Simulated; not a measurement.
# Sc4Pt6Si4, r2SCAN: a self-consistent calculation at fixed positions

Program: an electronic-structure code (development build), plane waves with its own PAW datasets. The cell matches entry 1563572 of the Crystallography Open Database, at 1.050 times its volume per atom.

## Input

Lengths are in Å, energies in eV and positions fractional. Keys for the starting density, mixing and convergence are left out.

```yaml
crystal:
  lattice:
    - [6.452788, 0.0, 0.0]
    - [0.0, 8.822476, 0.0]
    - [0.0, 0.0, 4.098447]
  atoms:
    - { symbol: Sc, position: [0.391, 0.16984, 0.0] }
    - { symbol: Sc, position: [0.609, 0.83016, 0.0] }
    - { symbol: Sc, position: [0.891, 0.33016, 0.0] }
    - { symbol: Sc, position: [0.109, 0.66984, 0.0] }
    - { symbol: Pt, position: [0.19141, 0.41333, 0.5] }
    - { symbol: Pt, position: [0.80859, 0.58667, 0.5] }
    - { symbol: Pt, position: [0.69141, 0.08667, 0.5] }
    - { symbol: Pt, position: [0.30859, 0.91333, 0.5] }
    - { symbol: Pt, position: [0.0, 0.0, 0.0] }
    - { symbol: Pt, position: [0.5, 0.5, 0.0] }
    - { symbol: Si, position: [0.0753, 0.1501, 0.5] }
    - { symbol: Si, position: [0.9247, 0.8499, 0.5] }
    - { symbol: Si, position: [0.5753, 0.3499, 0.5] }
    - { symbol: Si, position: [0.4247, 0.6501, 0.5] }
kpoints:
  mp_grid: { grid: [3, 2, 5], shift: [0.5, 0.5, 0.5] }
magnetization:
  spin_polarized: false
scf:
  occupations: { method: fermi_dirac, width: 0.0165 }
  lower_state_search: "off"
hamiltonian:
  pseudopotentials: { kind: paw }
  xc: r2scan
basis:
  ecutwfc: 500
```

## Result

- Free energy: -86357.0623 eV per cell, -6168.3616 eV per atom (its zero depends on the PAW datasets)
- Energy extrapolated to zero smearing: -86357.0592 eV per cell
- Valence electrons: 168
- k-points at the start of the run: 6
- Spin: not polarised

Electrons near each atom are the smooth valence density's integral over a sphere (radii in Å: Sc 1.40, Pt 1.40, Si 1.40). The spheres may overlap, only waves up to 11 Å⁻¹ are summed, and the values aren't ionic charges.

| Atom | Electrons |
|---|---|
| Sc 1 | 9.48 |
| Sc 2 | 9.48 |
| Sc 3 | 9.48 |
| Sc 4 | 9.48 |
| Pt 5 | 17.13 |
| Pt 6 | 17.13 |
| Pt 7 | 17.13 |
| Pt 8 | 17.13 |
| Pt 9 | 17.26 |
| Pt 10 | 17.26 |
| Si 11 | 3.81 |
| Si 12 | 3.81 |
| Si 13 | 3.81 |
| Si 14 | 3.81 |

Long-wave Fourier components of the smooth valence density, as its integral over the cell times exp(-iG·r), in electrons:

| h k l | d, Å | Re | Im |
|---|---|---|---|
| 1 1 0 | 5.208 | 3.79 | 0.00 |
| 1 -1 0 | 5.208 | 3.79 | 0.00 |
| 0 2 0 | 4.411 | 34.2 | 0.00 |
| 0 0 1 | 4.098 | -3.95 | 0.00 |
| 1 2 0 | 3.642 | 23.6 | 0.00 |
| 1 -2 0 | 3.642 | -23.6 | 0.00 |
| 2 0 0 | 3.226 | -2.79 | 0.00 |
| 1 1 1 | 3.221 | 25.0 | 0.00 |
| 1 1 -1 | 3.221 | 25.0 | 0.00 |
| 1 -1 1 | 3.221 | 25.0 | 0.00 |
| 1 -1 -1 | 3.221 | 25.0 | 0.00 |
| 2 1 0 | 3.030 | 3.39 | 0.00 |
| 2 -1 0 | 3.030 | -3.39 | 0.00 |
| 0 2 1 | 3.002 | -10.3 | 0.00 |

This state isn't known to be the ground state.
